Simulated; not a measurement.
# Al4Tb2Te2Ni, r2SCAN: a self-consistent calculation at fixed positions

Program: an electronic-structure code (development build), plane waves with its own PAW datasets. The cell is a known structure type with other elements put in, at an estimated volume. It was generated, and needn't be a real material.

## Input

Lengths are in Å, energies in eV and positions fractional. Keys for the starting density, mixing and convergence are left out.

```yaml
crystal:
  lattice:
    - [0.0, 4.417859, 0.0]
    - [4.417859, 0.0, 0.0]
    - [2.208929, 2.208929, -10.334462]
  atoms:
    - { symbol: Al, position: [0.0672, 0.5672, 0.8656] }
    - { symbol: Al, position: [0.5672, 0.0672, 0.8656] }
    - { symbol: Al, position: [0.9328, 0.4328, 0.1344] }
    - { symbol: Al, position: [0.4328, 0.9328, 0.1344] }
    - { symbol: Tb, position: [0.1864, 0.1864, 0.6272] }
    - { symbol: Tb, position: [0.8136, 0.8136, 0.3728] }
    - { symbol: Te, position: [0.3383, 0.3383, 0.3234] }
    - { symbol: Te, position: [0.6617, 0.6617, 0.6766] }
    - { symbol: Ni, position: [0.0, 0.0, 0.0] }
kpoints:
  mp_grid: { grid: [4, 4, 2], shift: [0.0, 0.0, 0.0] }
magnetization:
  spin_polarized: false
scf:
  occupations: { method: fermi_dirac }
  lower_state_search: standard
hamiltonian:
  pseudopotentials: { kind: paw }
  xc: r2scan
basis:
  ecutwfc: 500
```

## Result

- Free energy: -41903.8387 eV per cell, -4655.9821 eV per atom (its zero depends on the PAW datasets)
- Energy extrapolated to zero smearing: -41903.6555 eV per cell
- Valence electrons: 100
- k-points at the start of the run: 20 (the crystal's symmetry wasn't imposed)
- Spin: not polarised

Electrons near each atom are the smooth valence density's integral over a sphere (radii in Å: Al 1.40, Tb 1.40, Te 1.40, Ni 1.38). The spheres may overlap, only waves up to 11 Å⁻¹ are summed, and the values aren't ionic charges.

| Atom | Electrons |
|---|---|
| Al 1 | 1.98 |
| Al 2 | 1.97 |
| Al 3 | 1.97 |
| Al 4 | 1.98 |
| Tb 5 | 16.85 |
| Tb 6 | 16.85 |
| Te 7 | 14.27 |
| Te 8 | 14.27 |
| Ni 9 | 17.68 |

Long-wave Fourier components of the smooth valence density, as its integral over the cell times exp(-iG·r), in electrons:

| h k l | d, Å | Re | Im |
|---|---|---|---|
| 0 0 1 | 10.335 | -14.1 | 0.00 |
| 0 0 2 | 5.167 | -1.04 | 0.00 |
| 0 1 0 | 4.320 | 14.3 | 0.00 |
| 1 0 0 | 4.320 | 14.3 | 0.00 |
| 0 1 1 | 4.320 | 14.3 | 0.00 |
| 1 0 1 | 4.320 | 14.3 | 0.00 |
| 0 1 -1 | 3.719 | 12.0 | 0.02 |
| 1 0 -1 | 3.719 | 12.0 | -0.02 |
| 0 1 2 | 3.719 | 12.0 | -0.02 |
| 1 0 2 | 3.719 | 12.0 | 0.02 |
| 0 0 3 | 3.445 | 51.4 | 0.00 |
| 1 -1 0 | 3.124 | 55.0 | 0.00 |
| 1 1 1 | 3.124 | 54.9 | 0.00 |
| 0 1 -2 | 3.018 | 28.0 | -0.01 |

This state isn't known to be the ground state.
